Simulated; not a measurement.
# Na4F8Cr2, a composed functional: a self-consistent calculation at fixed positions

Program: an electronic-structure code (development build), plane waves with its own PAW datasets. The cell is a known structure type with other elements put in, at an estimated volume. It was generated, and needn't be a real material.

## Input

Lengths are in Å, energies in eV and positions fractional. Keys for the starting density, mixing and convergence are left out.

```yaml
crystal:
  lattice:
    - [3.307203, 0.0, 0.0]
    - [0.0, 9.72724, 0.0]
    - [-0.251286, 0.0, 5.837233]
  atoms:
    - { symbol: Na, position: [0.5153, 0.179, 0.4035] }
    - { symbol: Na, position: [0.4847, 0.679, 0.0965] }
    - { symbol: Na, position: [0.4847, 0.821, 0.5965] }
    - { symbol: Na, position: [0.5153, 0.321, 0.9035] }
    - { symbol: F, position: [0.0064, 0.1963, 0.121] }
    - { symbol: F, position: [0.9936, 0.6963, 0.379] }
    - { symbol: F, position: [0.9936, 0.8037, 0.879] }
    - { symbol: F, position: [0.0064, 0.3037, 0.621] }
    - { symbol: Cr, position: [0.0, 0.0, 0.0] }
    - { symbol: Cr, position: [0.0, 0.5, 0.5] }
    - { symbol: F, position: [0.4433, 0.9528, 0.2479] }
    - { symbol: F, position: [0.5567, 0.4528, 0.2521] }
    - { symbol: F, position: [0.5567, 0.0472, 0.7521] }
    - { symbol: F, position: [0.4433, 0.5472, 0.7479] }
kpoints:
  mp_grid: { grid: [5, 2, 3], shift: [0.5, 0.5, 0.5] }
magnetization:
  spin_polarized: false
scf:
  occupations: { method: fermi_dirac }
  lower_state_search: "off"
hamiltonian:
  pseudopotentials: { kind: paw }
  xc: { exchange: rpw86, correlation: lda }
basis:
  ecutwfc: 420
```

## Result

- Free energy: -19489.1283 eV per cell, -1392.0806 eV per atom (its zero depends on the PAW datasets)
- Energy extrapolated to zero smearing: -19488.8200 eV per cell
- Valence electrons: 120
- k-points at the start of the run: 8
- Spin: not polarised

Electrons near each atom are the smooth valence density's integral over a sphere (radii in Å: Na 1.40, F 0.96, Cr 1.40). The spheres may overlap, only waves up to 11 Å⁻¹ are summed, and the values aren't ionic charges.

| Atom | Electrons |
|---|---|
| Na 1 | 8.33 |
| Na 2 | 8.33 |
| Na 3 | 8.33 |
| Na 4 | 8.33 |
| F 5 | 6.73 |
| F 6 | 6.73 |
| F 7 | 6.73 |
| F 8 | 6.73 |
| Cr 9 | 13.20 |
| Cr 10 | 13.20 |
| F 11 | 6.70 |
| F 12 | 6.70 |
| F 13 | 6.70 |
| F 14 | 6.70 |

Long-wave Fourier components of the smooth valence density, as its integral over the cell times exp(-iG·r), in electrons:

| h k l | d, Å | Re | Im |
|---|---|---|---|
| 0 1 1 | 5.005 | 19.0 | 0.00 |
| 0 1 -1 | 5.005 | 19.0 | 0.00 |
| 0 2 0 | 4.864 | 4.94 | 0.00 |
| 0 2 1 | 3.737 | -9.66 | 0.00 |
| 0 2 -1 | 3.737 | 9.66 | 0.00 |
| 1 0 0 | 3.304 | -6.29 | 0.00 |
| 1 1 0 | 3.129 | 3.80 | 0.00 |
| 1 -1 0 | 3.129 | -3.80 | 0.00 |
| 0 0 2 | 2.919 | 6.88 | 0.00 |
| 0 3 1 | 2.834 | 25.8 | 0.00 |
| 0 3 -1 | 2.834 | 25.8 | 0.00 |
| 1 1 -1 | 2.805 | 38.7 | 0.00 |
| 1 -1 -1 | 2.805 | 38.7 | 0.00 |
| 0 1 2 | 2.796 | 1.93 | 0.00 |

This state isn't known to be the ground state.
